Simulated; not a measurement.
# Si4Ni4La2, r2SCAN: a self-consistent calculation at fixed positions

Program: an electronic-structure code (development build), plane waves with its own PAW datasets. The cell is a known structure type with other elements put in, then strained and with its atoms displaced. It was generated, and needn't be a real material.

## Input

Lengths are in Å, energies in eV and positions fractional. Keys for the starting density, mixing and convergence are left out.

```yaml
crystal:
  lattice:
    - [-0.022599, 3.963616, -0.001147]
    - [3.992901, -0.023093, 0.010921]
    - [1.958031, 1.973172, -10.08427]
  atoms:
    - { symbol: Si, position: [0.62255, 0.358024, 0.287454] }
    - { symbol: Si, position: [0.381962, 0.646136, 0.703856] }
    - { symbol: Ni, position: [0.950776, 0.729447, 0.603021] }
    - { symbol: Ni, position: [0.077634, 0.29476, 0.424274] }
    - { symbol: Ni, position: [0.514127, 0.192703, 0.566728] }
    - { symbol: Ni, position: [0.526578, 0.778554, 0.429387] }
    - { symbol: La, position: [0.118594, 0.910181, 0.164751] }
    - { symbol: La, position: [0.827387, 0.041742, 0.822037] }
    - { symbol: Si, position: [0.750228, 0.493901, 0.058718] }
    - { symbol: Si, position: [0.233573, 0.514364, 0.945138] }
kpoints:
  mp_grid: { grid: [5, 5, 2], shift: [0.0, 0.5, 0.0] }
magnetization:
  spin_polarized: false
scf:
  occupations: { method: fermi_dirac }
  lower_state_search: "off"
hamiltonian:
  pseudopotentials: { kind: paw }
  xc: r2scan
basis:
  ecutwfc: 500
```

## Result

- Free energy: -38469.9106 eV per cell, -3846.9911 eV per atom (its zero depends on the PAW datasets)
- Energy extrapolated to zero smearing: -38469.7803 eV per cell
- Valence electrons: 110
- k-points at the start of the run: 26
- Spin: not polarised

Electrons near each atom are the smooth valence density's integral over a sphere (radii in Å: Si 1.40, Ni 1.38, La 1.40). The spheres may overlap, only waves up to 11 Å⁻¹ are summed, and the values aren't ionic charges.

| Atom | Electrons |
|---|---|
| Si 1 | 3.68 |
| Si 2 | 3.85 |
| Ni 3 | 17.91 |
| Ni 4 | 17.67 |
| Ni 5 | 17.81 |
| Ni 6 | 17.69 |
| La 7 | 8.44 |
| La 8 | 8.40 |
| Si 9 | 3.99 |
| Si 10 | 3.89 |

Long-wave Fourier components of the smooth valence density, as its integral over the cell times exp(-iG·r), in electrons:

| h k l | d, Å | Re | Im |
|---|---|---|---|
| 0 0 1 | 10.089 | -47.1 | 2.40 |
| 0 0 2 | 5.045 | 26.1 | -2.92 |
| 0 1 0 | 3.921 | 6.34 | 3.02 |
| 0 1 1 | 3.913 | -2.50 | 4.12 |
| 1 0 1 | 3.889 | -1.47 | 1.09 |
| 1 0 0 | 3.889 | 2.40 | 2.63 |
| 0 1 -1 | 3.442 | 2.30 | -1.25 |
| 0 1 2 | 3.425 | 4.99 | -7.65 |
| 1 0 2 | 3.416 | -5.06 | -5.98 |
| 1 0 -1 | 3.414 | 16.3 | -2.28 |
| 0 0 3 | 3.363 | -10.5 | -2.23 |
| 0 1 -2 | 2.846 | -8.76 | -1.35 |
| 0 1 3 | 2.831 | -9.71 | 9.79 |
| 1 -1 0 | 2.829 | 0.45 | 1.25 |

This state isn't known to be the ground state.
